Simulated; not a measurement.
# S8CuFeCr4, r2SCAN: a self-consistent calculation at fixed positions

Program: an electronic-structure code (development build), plane waves with its own PAW datasets. The cell is disordered. It was generated, and needn't be a real material.

## Input

Lengths are in Å, energies in eV and positions fractional. Keys for the starting density, mixing and convergence are left out.

```yaml
crystal:
  lattice:
    - [7.009934, -0.159127, -0.037214]
    - [0.982814, 6.765494, -0.251775]
    - [-0.407741, -0.718568, 5.842868]
  atoms:
    - { symbol: S, position: [0.519598, 0.24869, 0.976077] }
    - { symbol: S, position: [0.552359, 0.950926, 0.650483] }
    - { symbol: S, position: [0.145836, 0.210475, 0.515805] }
    - { symbol: S, position: [0.883088, 0.647307, 0.234312] }
    - { symbol: S, position: [0.127629, 0.478215, 0.951243] }
    - { symbol: S, position: [0.163076, 0.821308, 0.412906] }
    - { symbol: S, position: [0.823245, 0.310808, 0.325088] }
    - { symbol: S, position: [0.783407, 0.424622, 0.875718] }
    - { symbol: Cu, position: [0.353115, 0.700978, 0.799469] }
    - { symbol: Fe, position: [0.505527, 0.320332, 0.55992] }
    - { symbol: Cr, position: [0.505081, 0.596628, 0.263969] }
    - { symbol: Cr, position: [0.042271, 0.106094, 0.974906] }
    - { symbol: Cr, position: [0.416539, 0.997831, 0.210587] }
    - { symbol: Cr, position: [0.904383, 0.740191, 0.706282] }
kpoints:
  mp_grid: { grid: [3, 3, 3], shift: [0.5, 0.5, 0.0] }
magnetization:
  spin_polarized: false
scf:
  occupations: { method: fermi_dirac }
  lower_state_search: "off"
hamiltonian:
  pseudopotentials: { kind: paw }
  xc: r2scan
basis:
  ecutwfc: 500
```

## Result

- Free energy: -31876.0599 eV per cell, -2276.8614 eV per atom (its zero depends on the PAW datasets)
- Energy extrapolated to zero smearing: -31875.6534 eV per cell
- Valence electrons: 139
- k-points at the start of the run: 14
- Spin: not polarised

Electrons near each atom are the smooth valence density's integral over a sphere (radii in Å: S 1.32, Cu 1.40, Fe 1.40, Cr 1.40). The spheres may overlap, only waves up to 11 Å⁻¹ are summed, and the values aren't ionic charges.

| Atom | Electrons |
|---|---|
| S 1 | 5.21 |
| S 2 | 5.14 |
| S 3 | 5.04 |
| S 4 | 5.16 |
| S 5 | 5.14 |
| S 6 | 5.12 |
| S 7 | 5.11 |
| S 8 | 5.23 |
| Cu 9 | 18.13 |
| Fe 10 | 15.18 |
| Cr 11 | 12.80 |
| Cr 12 | 12.66 |
| Cr 13 | 12.83 |
| Cr 14 | 12.73 |

Long-wave Fourier components of the smooth valence density, as the integral over the cell of the density times exp(-iG·r), in electrons:

| h k l | d, Å | Re | Im |
|---|---|---|---|
| 1 0 0 | 6.950 | -20.1 | -12.8 |
| 0 1 0 | 6.703 | -6.37 | 8.36 |
| 0 0 1 | 5.810 | 1.97 | 9.92 |
| 1 1 0 | 5.118 | 15.7 | -9.11 |
| 0 1 -1 | 4.785 | 16.2 | 7.33 |
| 1 0 -1 | 4.577 | 10.2 | -15.4 |
| 1 -1 0 | 4.577 | 0.60 | -10.6 |
| 1 0 1 | 4.347 | 16.0 | 3.11 |
| 1 1 -1 | 4.189 | 20.7 | -24.8 |
| 0 1 1 | 4.080 | -4.52 | -3.34 |
| 1 -1 1 | 3.733 | -8.87 | 15.8 |
| 1 1 1 | 3.567 | -14.4 | -8.78 |
| 2 0 0 | 3.475 | 34.1 | 21.7 |
| 1 -1 -1 | 3.472 | -0.49 | 16.4 |

This state isn't known to be the ground state. Spin polarisation was switched off, and a magnetic state may lie much lower.
